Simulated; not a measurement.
# Rb2HoScS4, a composed functional: a self-consistent calculation at fixed positions

Program: an electronic-structure code (development build), plane waves with its own PAW datasets. The cell is a crystal's, with a point defect. It was generated, and needn't be a real material.

## Input

Lengths are in Å, energies in eV and positions fractional. Keys for the starting density, mixing and convergence are left out.

```yaml
crystal:
  lattice:
    - [6.094643, 3.410516, 0.187596]
    - [-2.109632, 3.545761, -0.015485]
    - [2.21622, 1.21094, 7.392257]
  atoms:
    - { symbol: Rb, position: [0.019145, 0.985872, 0.995969] }
    - { symbol: Rb, position: [0.544968, 0.436356, 0.015978] }
    - { symbol: Ho, position: [0.035534, 0.433007, 0.478268] }
    - { symbol: Sc, position: [0.502968, 0.058158, 0.480563] }
    - { symbol: S, position: [0.226266, 0.511926, 0.744294] }
    - { symbol: S, position: [0.775864, 0.980175, 0.665949] }
    - { symbol: S, position: [0.245027, 0.999558, 0.283478] }
    - { symbol: S, position: [0.758481, 0.530003, 0.267422] }
kpoints:
  mp_grid: { grid: [3, 5, 3], shift: [0.5, 0.0, 0.5] }
magnetization:
  spin_polarized: false
scf:
  occupations: { method: fermi_dirac }
  lower_state_search: "off"
hamiltonian:
  pseudopotentials: { kind: paw }
  xc: { exchange: rpw86, correlation: vwn5 }
basis:
  ecutwfc: 420
```

## Result

- Free energy: -24078.7316 eV per cell, -3009.8414 eV per atom (its zero depends on the PAW datasets)
- Energy extrapolated to zero smearing: -24078.5152 eV per cell
- Valence electrons: 74
- k-points at the start of the run: 23
- Spin: not polarised

Electrons near each atom are the smooth valence density's integral over a sphere (radii in Å: Rb 1.40, Ho 1.40, Sc 1.40, S 1.32). The spheres may overlap, only waves up to 11 Å⁻¹ are summed, and the values aren't ionic charges.

| Atom | Electrons |
|---|---|
| Rb 1 | 7.57 |
| Rb 2 | 7.53 |
| Ho 3 | 18.92 |
| Sc 4 | 9.21 |
| S 5 | 5.34 |
| S 6 | 5.36 |
| S 7 | 5.50 |
| S 8 | 5.39 |

Long-wave Fourier components of the smooth valence density, as its integral over the cell times exp(-iG·r), in electrons:

| h k l | d, Å | Re | Im |
|---|---|---|---|
| 0 0 1 | 7.322 | -17.8 | -4.85 |
| 1 0 0 | 6.547 | 11.1 | -2.78 |
| 1 0 1 | 6.035 | -8.33 | 3.69 |
| 1 0 -1 | 4.206 | -8.49 | 2.46 |
| 0 1 0 | 4.124 | -7.01 | -9.54 |
| 1 0 2 | 3.810 | 11.5 | 2.40 |
| 0 0 2 | 3.661 | 19.6 | 3.95 |
| 0 1 -1 | 3.603 | 6.75 | 5.69 |
| 0 1 1 | 3.583 | 4.05 | 7.93 |
| 1 -1 0 | 3.526 | -8.87 | 2.13 |
| 2 0 1 | 3.473 | -9.19 | 0.03 |
| 1 1 0 | 3.454 | -11.8 | 0.16 |
| 1 -1 1 | 3.448 | 14.1 | -9.55 |
| 1 1 1 | 3.364 | 17.5 | 2.86 |

This state isn't known to be the ground state.
